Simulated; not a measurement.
# O3, r2SCAN: a self-consistent calculation at fixed positions

Program: an electronic-structure code (development build), plane waves with its own PAW datasets. The system is an isolated atom, molecule or cluster in a periodic box.

## Input

Lengths are in Å, energies in eV and positions fractional. Keys for the starting density, mixing and convergence are left out.

```yaml
crystal:
  lattice:
    - [9.803305, 0.0, 0.0]
    - [0.0, 10.731518, 0.0]
    - [0.0, 0.0, 10.453002]
  atoms:
    - { symbol: O, position: [0.496166376, 0.505298341, 0.500361189] }
    - { symbol: O, position: [0.533980463, 0.425711596, 0.562945493] }
    - { symbol: O, position: [0.466019537, 0.574288404, 0.437054507] }
kpoints:
  mp_grid: { grid: [1, 1, 1], shift: [0.0, 0.0, 0.0] }
magnetization:
  spin_polarized: false
scf:
  occupations: { method: fermi_dirac }
  lower_state_search: "off"
hamiltonian:
  pseudopotentials: { kind: paw }
  xc: r2scan
basis:
  ecutwfc: 500
```

## Result

- Free energy: -1689.1879 eV per cell, -563.0626 eV per atom (its zero depends on the PAW datasets)
- Energy extrapolated to zero smearing: -1689.0501 eV per cell
- Valence electrons: 18
- k-points at the start of the run: 1
- Spin: not polarised

Electrons near each atom are the smooth valence density's integral over a sphere (radii in Å: O 0.95). The spheres may overlap, only waves up to 11 Å⁻¹ are summed, and the values aren't ionic charges.

| Atom | Electrons |
|---|---|
| O 1 | 7.47 |
| O 2 | 6.27 |
| O 3 | 6.72 |

Long-wave Fourier components of the smooth valence density, as its integral over the cell times exp(-iG·r), in electrons:

| h k l | d, Å | Re | Im |
|---|---|---|---|
| 0 1 0 | 10.732 | -16.2 | 0.17 |
| 0 0 1 | 10.453 | -16.5 | 0.02 |
| 1 0 0 | 9.803 | -17.1 | -0.13 |
| 0 1 1 | 7.488 | 16.9 | -0.19 |
| 0 1 -1 | 7.488 | 12.8 | -0.14 |
| 1 1 0 | 7.238 | 16.5 | -0.05 |
| 1 -1 0 | 7.238 | 14.3 | 0.29 |
| 1 0 1 | 7.151 | 14.8 | 0.10 |
| 1 0 -1 | 7.151 | 16.7 | 0.14 |
| 1 1 1 | 5.951 | -16.3 | 0.06 |
| 1 1 -1 | 5.951 | -14.1 | 0.02 |
| 1 -1 1 | 5.951 | -10.4 | -0.25 |
| 1 -1 -1 | 5.951 | -15.9 | -0.31 |
| 0 2 0 | 5.366 | 11.5 | -0.32 |

This state isn't known to be the ground state.
